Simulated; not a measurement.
# Rb2O2Os, PBE: a self-consistent calculation at fixed positions

Program: an electronic-structure code (development build), plane waves with its own PAW datasets. The cell is a known structure type with other elements put in, at an estimated volume. It was generated, and needn't be a real material.

## Input

Lengths are in Å, energies in eV and positions fractional. Keys for the starting density, mixing and convergence are left out.

```yaml
crystal:
  lattice:
    - [0.0, 4.257334, 0.0]
    - [4.257334, 0.0, 0.0]
    - [2.128667, 2.128667, -6.717105]
  atoms:
    - { symbol: Rb, position: [0.3451, 0.3451, 0.3098] }
    - { symbol: Rb, position: [0.6549, 0.6549, 0.6902] }
    - { symbol: O, position: [0.1273, 0.1273, 0.7454] }
    - { symbol: O, position: [0.8727, 0.8727, 0.2546] }
    - { symbol: Os, position: [0.0, 0.0, 0.0] }
kpoints:
  mp_grid: { grid: [5, 5, 3], shift: [0.5, 0.5, 0.5] }
magnetization:
  spin_polarized: false
scf:
  occupations: { method: fermi_dirac }
  lower_state_search: "off"
hamiltonian:
  pseudopotentials: { kind: paw }
  xc: pbe
basis:
  ecutwfc: 420
```

## Result

- Free energy: -19053.4017 eV per cell, -3810.6803 eV per atom (its zero depends on the PAW datasets)
- Energy extrapolated to zero smearing: -19053.3999 eV per cell
- Valence electrons: 46
- k-points at the start of the run: 24
- Spin: not polarised

Electrons near each atom are the smooth valence density's integral over a sphere (radii in Å: Rb 1.40, O 0.95, Os 1.40). The spheres may overlap, only waves up to 11 Å⁻¹ are summed, and the values aren't ionic charges.

| Atom | Electrons |
|---|---|
| Rb 1 | 7.47 |
| Rb 2 | 7.47 |
| O 3 | 5.79 |
| O 4 | 5.79 |
| Os 5 | 15.90 |

Long-wave Fourier components of the smooth valence density, as its integral over the cell times exp(-iG·r), in electrons:

| h k l | d, Å | Re | Im |
|---|---|---|---|
| 0 0 1 | 6.717 | 8.62 | 0.00 |
| 0 1 0 | 4.058 | 12.3 | 0.00 |
| 0 1 1 | 4.058 | 12.3 | 0.00 |
| 1 0 0 | 4.058 | 12.3 | 0.00 |
| 1 0 1 | 4.058 | 12.3 | 0.00 |
| 0 0 2 | 3.359 | -6.12 | 0.00 |
| 0 1 2 | 3.086 | 11.0 | 0.00 |
| 0 1 -1 | 3.086 | 11.0 | 0.00 |
| 1 0 2 | 3.086 | 11.0 | 0.00 |
| 1 0 -1 | 3.086 | 11.0 | 0.00 |
| 1 1 1 | 3.010 | 26.2 | 0.00 |
| 1 -1 0 | 3.010 | 26.2 | 0.00 |
| 1 1 0 | 2.747 | 4.88 | 0.00 |
| 1 1 2 | 2.747 | 4.88 | 0.00 |

This state isn't known to be the ground state.
